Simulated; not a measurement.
# In4Zn2Te8, a composed functional: a self-consistent calculation at fixed positions

Program: an electronic-structure code (development build), plane waves with its own PAW datasets. The cell is a slab in vacuum. It was generated, and needn't be a real material.

## Input

Lengths are in Å, energies in eV and positions fractional. Keys for the starting density, mixing and convergence are left out.

```yaml
crystal:
  lattice:
    - [5.992967, 0.0, 0.0]
    - [3.039985, 6.938935, 0.0]
    - [0.0, 0.0, 27.06070959]
  atoms:
    - { symbol: In, position: [0.372175, 0.247635, 0.41389214] }
    - { symbol: In, position: [0.177242, 0.629914, 0.61455185] }
    - { symbol: In, position: [0.071414, 0.823964, 0.46497526] }
    - { symbol: In, position: [0.886201, 0.230713, 0.66605805] }
    - { symbol: Zn, position: [0.97683, 0.028696, 0.31410854] }
    - { symbol: Zn, position: [0.784401, 0.416866, 0.51477103] }
    - { symbol: Te, position: [0.286056, 0.908491, 0.38508561] }
    - { symbol: Te, position: [0.083853, 0.32663, 0.58986968] }
    - { symbol: Te, position: [0.013687, 0.531824, 0.4378875] }
    - { symbol: Te, position: [0.781816, 0.93242, 0.64304385] }
    - { symbol: Te, position: [0.695589, 0.130615, 0.49324876] }
    - { symbol: Te, position: [0.48735, 0.535012, 0.68589146] }
    - { symbol: Te, position: [0.575434, 0.342901, 0.33568369] }
    - { symbol: Te, position: [0.393409, 0.736602, 0.53956384] }
kpoints:
  mp_grid: { grid: [4, 3, 1], shift: [0.5, 0.0, 0.0] }
magnetization:
  spin_polarized: false
scf:
  occupations: { method: fermi_dirac }
  lower_state_search: "off"
hamiltonian:
  pseudopotentials: { kind: paw }
  xc:
    exchange: { pbe: { weight: 1.0, kappa: 0.588, mu: 0.2735 } }
    correlation: pbe
efield:
  axis: 3
  dipole_correction: true
basis:
  ecutwfc: 420
```

## Result

- Free energy: -85347.8791 eV per cell, -6096.2771 eV per atom (its zero depends on the PAW datasets)
- Energy extrapolated to zero smearing: -85347.8493 eV per cell
- Valence electrons: 204
- k-points at the start of the run: 6
- Spin: not polarised

Electrons near each atom are the smooth valence density's integral over a sphere (radii in Å: In 1.40, Zn 1.40, Te 1.40). The spheres may overlap, only waves up to 11 Å⁻¹ are summed, and the values aren't ionic charges.

| Atom | Electrons |
|---|---|
| In 1 | 11.66 |
| In 2 | 11.69 |
| In 3 | 11.75 |
| In 4 | 11.56 |
| Zn 5 | 10.97 |
| Zn 6 | 11.27 |
| Te 7 | 14.16 |
| Te 8 | 14.26 |
| Te 9 | 14.38 |
| Te 10 | 14.14 |
| Te 11 | 14.24 |
| Te 12 | 14.22 |
| Te 13 | 14.10 |
| Te 14 | 14.21 |

Long-wave Fourier components of the smooth valence density, as its integral over the cell times exp(-iG·r), in electrons:

| h k l | d, Å | Re | Im |
|---|---|---|---|
| 0 0 1 | 27.061 | -152 | 8.93 |
| 0 0 2 | 13.530 | 43.2 | -7.08 |
| 0 0 3 | 9.020 | 30.6 | -4.65 |
| 0 1 0 | 6.939 | -8.96 | -12.9 |
| 0 0 4 | 6.765 | -28.3 | 15.7 |
| 0 1 1 | 6.721 | -1.79 | -12.8 |
| 0 1 -1 | 6.721 | 17.1 | 24.1 |
| 0 1 2 | 6.174 | 3.55 | 25.8 |
| 0 1 -2 | 6.174 | -15.2 | -9.76 |
| 1 1 0 | 5.514 | 43.6 | 10.3 |
| 0 1 3 | 5.500 | 4.85 | -16.1 |
| 0 1 -3 | 5.500 | 6.43 | -9.91 |
| 1 0 0 | 5.489 | 11.6 | -1.40 |
| 0 0 5 | 5.412 | -12.3 | -17.6 |

This state isn't known to be the ground state.
